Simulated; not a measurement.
# Bi2Au4, r2SCAN with spin-orbit coupling: a self-consistent calculation at fixed positions

Program: an electronic-structure code (development build), plane waves with its own PAW datasets. The cell is strained, with displaced atoms. It was generated, and needn't be a real material.

## Input

Lengths are in Å, energies in eV and positions fractional. Keys for the starting density, mixing and convergence are left out.

```yaml
crystal:
  lattice:
    - [0.058709, 3.963508, 4.146372]
    - [3.87556, 0.175128, 4.029953]
    - [4.014267, 3.985796, 0.036421]
  atoms:
    - { symbol: Bi, position: [0.9813, 0.006057, 0.987399] }
    - { symbol: Bi, position: [0.235245, 0.25923, 0.215841] }
    - { symbol: Au, position: [0.596846, 0.658937, 0.630181] }
    - { symbol: Au, position: [0.14746, 0.524864, 0.722128] }
    - { symbol: Au, position: [0.664916, 0.639741, 0.056986] }
    - { symbol: Au, position: [0.560166, 0.117939, 0.56313] }
kpoints:
  mp_grid: { grid: [4, 4, 4], shift: [0.5, 0.5, 0.0] }
magnetization:
  noncollinear: true
  spin_orbit: true
scf:
  occupations: { method: fermi_dirac }
hamiltonian:
  pseudopotentials: { kind: paw_fr }
  xc: r2scan
basis:
  ecutwfc: 500
```

## Result

- Free energy: -77304.9054 eV per cell, -12884.1509 eV per atom (its zero depends on the PAW datasets)
- Energy extrapolated to zero smearing: -77304.8751 eV per cell
- Valence electrons: 106
- k-points at the start of the run: 32
- Spin: spinor wavefunctions, with every site's spin moment under 0.01 μB

Electrons near each atom are the smooth valence density's integral over a sphere (radii in Å: Bi 1.40, Au 1.40). The spheres may overlap, only waves up to 11 Å⁻¹ are summed, and the values aren't ionic charges.

| Atom | Electrons |
|---|---|
| Bi 1 | 12.84 |
| Bi 2 | 12.91 |
| Au 3 | 18.16 |
| Au 4 | 18.30 |
| Au 5 | 18.09 |
| Au 6 | 18.31 |

Long-wave Fourier components of the smooth valence density, as its integral over the cell times exp(-iG·r), in electrons:

| h k l | d, Å | Re | Im |
|---|---|---|---|
| 1 1 1 | 4.673 | -1.35 | -13.9 |
| 0 0 1 | 4.616 | 0.46 | 16.8 |
| 1 0 0 | 4.573 | -13.4 | 5.62 |
| 0 1 0 | 4.400 | -11.3 | 5.20 |
| 1 1 0 | 4.067 | -18.5 | -1.83 |
| 0 1 1 | 3.911 | -13.6 | -2.79 |
| 1 0 1 | 3.881 | 19.5 | -0.71 |
| 2 1 1 | 2.864 | 6.86 | 15.1 |
| 1 0 -1 | 2.850 | 18.3 | 3.91 |
| 1 1 2 | 2.828 | 4.95 | 3.72 |
| 1 2 1 | 2.789 | 17.4 | 2.08 |
| 0 1 -1 | 2.754 | 8.53 | 14.6 |
| 1 -1 0 | 2.687 | 16.4 | 8.06 |
| 2 1 0 | 2.463 | 25.2 | 15.9 |

This state isn't known to be the ground state.
